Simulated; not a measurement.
# Ni2F4, PBE: a self-consistent calculation at fixed positions

Program: an electronic-structure code (development build), plane waves with its own PAW datasets. The cell is a known structure type with other elements put in, then strained and with its atoms displaced. It was generated, and needn't be a real material.

## Input

Lengths are in Å, energies in eV and positions fractional. Keys for the starting density, mixing and convergence are left out.

```yaml
crystal:
  lattice:
    - [4.635302, -0.01821, 0.027295]
    - [-0.018012, 4.546709, -0.031381]
    - [-0.369817, -0.021263, 3.352242]
  atoms:
    - { symbol: Ni, position: [0.008985, 0.005435, 0.943004] }
    - { symbol: Ni, position: [0.431226, 0.546208, 0.46934] }
    - { symbol: F, position: [0.311573, 0.258897, 0.052577] }
    - { symbol: F, position: [0.185203, 0.838775, 0.436842] }
    - { symbol: F, position: [0.721557, 0.722889, 0.939267] }
    - { symbol: F, position: [0.85154, 0.187721, 0.556394] }
kpoints:
  mp_grid: { grid: [4, 4, 5], shift: [0.0, 0.5, 0.0] }
magnetization:
  spin_polarized: false
scf:
  occupations: { method: fermi_dirac }
  lower_state_search: "off"
hamiltonian:
  pseudopotentials: { kind: paw }
  xc: pbe
basis:
  ecutwfc: 420
```

## Result

- Free energy: -14909.0151 eV per cell, -2484.8359 eV per atom (its zero depends on the PAW datasets)
- Energy extrapolated to zero smearing: -14908.8935 eV per cell
- Valence electrons: 64
- k-points at the start of the run: 40
- Spin: not polarised

Electrons near each atom are the smooth valence density's integral over a sphere (radii in Å: Ni 1.38, F 0.96). The spheres may overlap, only waves up to 11 Å⁻¹ are summed, and the values aren't ionic charges.

| Atom | Electrons |
|---|---|
| Ni 1 | 18.87 |
| Ni 2 | 17.64 |
| F 3 | 6.72 |
| F 4 | 6.78 |
| F 5 | 6.69 |
| F 6 | 6.78 |

Long-wave Fourier components of the smooth valence density, as its integral over the cell times exp(-iG·r), in electrons:

| h k l | d, Å | Re | Im |
|---|---|---|---|
| 1 0 0 | 4.610 | 4.13 | -7.69 |
| 0 1 0 | 4.546 | 4.92 | 3.34 |
| 0 0 1 | 3.354 | -0.59 | 2.29 |
| 1 -1 0 | 3.252 | 29.2 | 7.41 |
| 1 1 0 | 3.222 | 28.1 | -1.03 |
| 1 0 -1 | 2.857 | 24.0 | -2.06 |
| 0 1 -1 | 2.717 | 18.0 | -9.99 |
| 0 1 1 | 2.682 | 19.2 | 2.46 |
| 1 0 1 | 2.587 | 8.42 | 12.3 |
| 1 1 -1 | 2.425 | -19.4 | -1.99 |
| 1 -1 -1 | 2.413 | 17.5 | -12.7 |
| 2 0 0 | 2.305 | 7.20 | 10.3 |
| 0 2 0 | 2.273 | 7.38 | -7.35 |
| 1 -1 1 | 2.264 | 13.3 | -6.51 |

This state isn't known to be the ground state.
